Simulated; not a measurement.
# Zn4Fe4Sb4, a composed functional: a self-consistent calculation at fixed positions

Program: an electronic-structure code (development build), plane waves with its own PAW datasets. The cell is disordered. It was generated, and needn't be a real material.

## Input

Lengths are in Å, energies in eV and positions fractional. Keys for the starting density, mixing and convergence are left out.

```yaml
crystal:
  lattice:
    - [5.922442, -0.463916, -0.190197]
    - [0.329615, 5.158584, 0.335722]
    - [0.635754, 0.809579, 6.039302]
  atoms:
    - { symbol: Zn, position: [0.896283, 0.93886, 0.587413] }
    - { symbol: Zn, position: [0.839515, 0.19902, 0.10255] }
    - { symbol: Zn, position: [0.006387, 0.39071, 0.529648] }
    - { symbol: Zn, position: [0.367032, 0.3892, 0.318555] }
    - { symbol: Fe, position: [0.152986, 0.940662, 0.258531] }
    - { symbol: Fe, position: [0.214429, 0.352851, 0.969621] }
    - { symbol: Fe, position: [0.43448, 0.764846, 0.009714] }
    - { symbol: Fe, position: [0.839756, 0.638596, 0.194055] }
    - { symbol: Sb, position: [0.564214, 0.934241, 0.356793] }
    - { symbol: Sb, position: [0.458659, 0.159887, 0.690687] }
    - { symbol: Sb, position: [0.26265, 0.719142, 0.644062] }
    - { symbol: Sb, position: [0.709493, 0.525469, 0.79052] }
kpoints:
  mp_grid: { grid: [3, 4, 3], shift: [0.0, 0.5, 0.0] }
magnetization:
  spin_polarized: false
scf:
  occupations: { method: fermi_dirac }
  lower_state_search: "off"
hamiltonian:
  pseudopotentials: { kind: paw }
  xc: { exchange: { slater: 0.79, b88: 0.21 }, correlation: pbesol }
basis:
  ecutwfc: 420
```

## Result

- Free energy: -55969.5422 eV per cell, -4664.1285 eV per atom (its zero depends on the PAW datasets)
- Energy extrapolated to zero smearing: -55969.2555 eV per cell
- Valence electrons: 172
- k-points at the start of the run: 18
- Spin: not polarised

Electrons near each atom are the smooth valence density's integral over a sphere (radii in Å: Zn 1.40, Fe 1.40, Sb 1.40). The spheres may overlap, only waves up to 11 Å⁻¹ are summed, and the values aren't ionic charges.

| Atom | Electrons |
|---|---|
| Zn 1 | 11.80 |
| Zn 2 | 11.78 |
| Zn 3 | 11.69 |
| Zn 4 | 11.74 |
| Fe 5 | 15.95 |
| Fe 6 | 15.88 |
| Fe 7 | 16.00 |
| Fe 8 | 15.60 |
| Sb 9 | 13.77 |
| Sb 10 | 13.66 |
| Sb 11 | 13.78 |
| Sb 12 | 13.55 |

Long-wave Fourier components of the smooth valence density, as its integral over the cell times exp(-iG·r), in electrons:

| h k l | d, Å | Re | Im |
|---|---|---|---|
| 0 0 1 | 5.987 | 0.20 | -10.7 |
| 1 0 0 | 5.930 | -4.42 | -11.1 |
| 0 1 0 | 5.071 | -2.95 | 7.90 |
| 1 0 1 | 4.360 | -4.97 | -10.6 |
| 0 1 1 | 4.328 | -7.89 | -13.9 |
| 1 0 -1 | 4.080 | -7.98 | 8.69 |
| 1 -1 0 | 3.911 | -1.91 | 4.59 |
| 1 1 0 | 3.799 | -9.69 | -8.49 |
| 1 1 1 | 3.534 | -2.81 | -15.5 |
| 0 1 -1 | 3.531 | -20.2 | 9.89 |
| 1 -1 -1 | 3.459 | 6.18 | 15.8 |
| 1 -1 1 | 3.117 | 4.84 | 1.90 |
| 0 0 2 | 2.993 | -7.89 | -17.1 |
| 2 0 0 | 2.965 | -7.85 | 21.4 |

This state isn't known to be the ground state.
